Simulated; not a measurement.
# B3CdBa4Cl6, PBE: a self-consistent calculation at fixed positions

Program: an electronic-structure code (development build), plane waves with its own PAW datasets. The cell is a known structure type with other elements put in, then strained and with its atoms displaced. It was generated, and needn't be a real material.

## Input

Lengths are in Å, energies in eV and positions fractional. Keys for the starting density, mixing and convergence are left out.

```yaml
crystal:
  lattice:
    - [-4.684547, 4.708641, 4.557697]
    - [4.613686, -4.646823, 4.425018]
    - [4.57267, 4.534946, -4.495879]
  atoms:
    - { symbol: B, position: [0.005019, 0.496661, 0.501014] }
    - { symbol: B, position: [0.492372, 0.004016, 0.49157] }
    - { symbol: B, position: [0.500714, 0.510461, 0.006293] }
    - { symbol: Cd, position: [0.011144, 0.00566, 0.004019] }
    - { symbol: Ba, position: [0.501276, 0.50005, 0.506311] }
    - { symbol: Ba, position: [0.511141, 0.003154, 0.993953] }
    - { symbol: Ba, position: [0.999903, 0.991, 0.493297] }
    - { symbol: Ba, position: [0.985621, 0.500857, 0.993129] }
    - { symbol: Cl, position: [0.988742, 0.322028, 0.320841] }
    - { symbol: Cl, position: [0.325608, 0.99671, 0.326937] }
    - { symbol: Cl, position: [0.000453, 0.676099, 0.667669] }
    - { symbol: Cl, position: [0.669199, 0.001387, 0.678419] }
    - { symbol: Cl, position: [0.341146, 0.325054, 0.000854] }
    - { symbol: Cl, position: [0.657863, 0.658957, 0.999157] }
kpoints:
  mp_grid: { grid: [3, 3, 3], shift: [0.5, 0.0, 0.5] }
magnetization:
  spin_polarized: false
scf:
  occupations: { method: fermi_dirac }
  lower_state_search: "off"
hamiltonian:
  pseudopotentials: { kind: paw }
  xc: pbe
basis:
  ecutwfc: 420
```

## Result

- Free energy: -38990.4181 eV per cell, -2785.0299 eV per atom (its zero depends on the PAW datasets)
- Energy extrapolated to zero smearing: -38990.2072 eV per cell
- Valence electrons: 111
- k-points at the start of the run: 14
- Spin: not polarised

Electrons near each atom are the smooth valence density's integral over a sphere (radii in Å: B 1.15, Cd 1.40, Ba 1.40, Cl 1.28). The spheres may overlap, only waves up to 11 Å⁻¹ are summed, and the values aren't ionic charges.

| Atom | Electrons |
|---|---|
| B 1 | 3.89 |
| B 2 | 3.87 |
| B 3 | 4.57 |
| Cd 4 | 18.75 |
| Ba 5 | 7.38 |
| Ba 6 | 7.38 |
| Ba 7 | 7.38 |
| Ba 8 | 7.38 |
| Cl 9 | 6.63 |
| Cl 10 | 6.71 |
| Cl 11 | 6.56 |
| Cl 12 | 6.47 |
| Cl 13 | 6.65 |
| Cl 14 | 6.84 |

Long-wave Fourier components of the smooth valence density, as its integral over the cell times exp(-iG·r), in electrons:

| h k l | d, Å | Re | Im |
|---|---|---|---|
| 1 -1 0 | 6.594 | 16.1 | -2.10 |
| 1 0 0 | 6.484 | 15.4 | 0.11 |
| 1 0 -1 | 6.471 | 15.3 | 1.24 |
| 0 0 1 | 6.437 | 16.6 | -0.14 |
| 0 1 -1 | 6.398 | 16.1 | -0.43 |
| 0 1 0 | 6.372 | 16.3 | -0.48 |
| 1 -1 1 | 4.620 | 14.1 | -1.04 |
| 1 -1 -1 | 4.592 | 14.2 | 0.55 |
| 1 1 -1 | 4.491 | 15.3 | -1.06 |
| 2 -1 0 | 3.808 | -1.09 | -3.22 |
| 2 -1 -1 | 3.798 | -0.89 | -2.77 |
| 1 -2 1 | 3.754 | 0.62 | 0.93 |
| 2 0 -1 | 3.748 | 0.73 | -1.97 |
| 1 -2 0 | 3.741 | 0.01 | -0.30 |

This state isn't known to be the ground state.
